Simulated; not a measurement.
# LuRh, LDA with spin-orbit coupling: a self-consistent calculation at fixed positions

Program: an electronic-structure code (development build), plane waves with its own PAW datasets. The cell matches entry 1523660 of the Crystallography Open Database, at 1.004 times its volume per atom.

## Input

Lengths are in Å, energies in eV and positions fractional. Keys for the starting density, mixing and convergence are left out.

```yaml
crystal:
  lattice:
    - [3.338529, 0.0, 0.0]
    - [0.0, 3.338529, 0.0]
    - [0.0, 0.0, 3.338529]
  atoms:
    - { symbol: Lu, position: [0.0, 0.0, 0.0] }
    - { symbol: Rh, position: [0.5, 0.5, 0.5] }
kpoints:
  mp_grid: { grid: [5, 5, 5], shift: [0.5, 0.5, 0.5] }
magnetization:
  noncollinear: true
  spin_orbit: true
scf:
  occupations: { method: fermi_dirac }
hamiltonian:
  pseudopotentials: { kind: paw_fr }
  xc: lda
basis:
  ecutwfc: 420
```

## Result

- Free energy: -20791.4939 eV per cell, -10395.7469 eV per atom (its zero depends on the PAW datasets)
- Energy extrapolated to zero smearing: -20791.4587 eV per cell
- Valence electrons: 42
- k-points at the start of the run: 10
- Spin: spinor wavefunctions, with every site's spin moment under 0.01 μB

Electrons near each atom are the smooth valence density's integral over a sphere (radii in Å: Lu 1.40, Rh 1.40). The spheres may overlap, only waves up to 11 Å⁻¹ are summed, and the values aren't ionic charges.

| Atom | Electrons |
|---|---|
| Lu 1 | 23.09 |
| Rh 2 | 16.27 |

Long-wave Fourier components of the smooth valence density, as its integral over the cell times exp(-iG·r), in electrons:

| h k l | d, Å | Re | Im |
|---|---|---|---|
| 0 0 1 | 3.338 | 6.59 | 0.00 |
| 0 1 0 | 3.338 | 6.59 | 0.00 |
| 1 0 0 | 3.338 | 6.59 | 0.00 |
| 0 1 1 | 2.361 | 22.9 | 0.00 |
| 0 1 -1 | 2.361 | 22.9 | 0.00 |
| 1 0 1 | 2.361 | 22.9 | 0.00 |
| 1 0 -1 | 2.361 | 22.9 | 0.00 |
| 1 1 0 | 2.361 | 22.9 | 0.00 |
| 1 -1 0 | 2.361 | 22.9 | 0.00 |
| 1 1 1 | 1.927 | 5.87 | 0.00 |
| 1 1 -1 | 1.927 | 5.87 | 0.00 |
| 1 -1 1 | 1.927 | 5.87 | 0.00 |
| 1 -1 -1 | 1.927 | 5.87 | 0.00 |
| 0 0 2 | 1.669 | 14.8 | 0.00 |

This state isn't known to be the ground state.
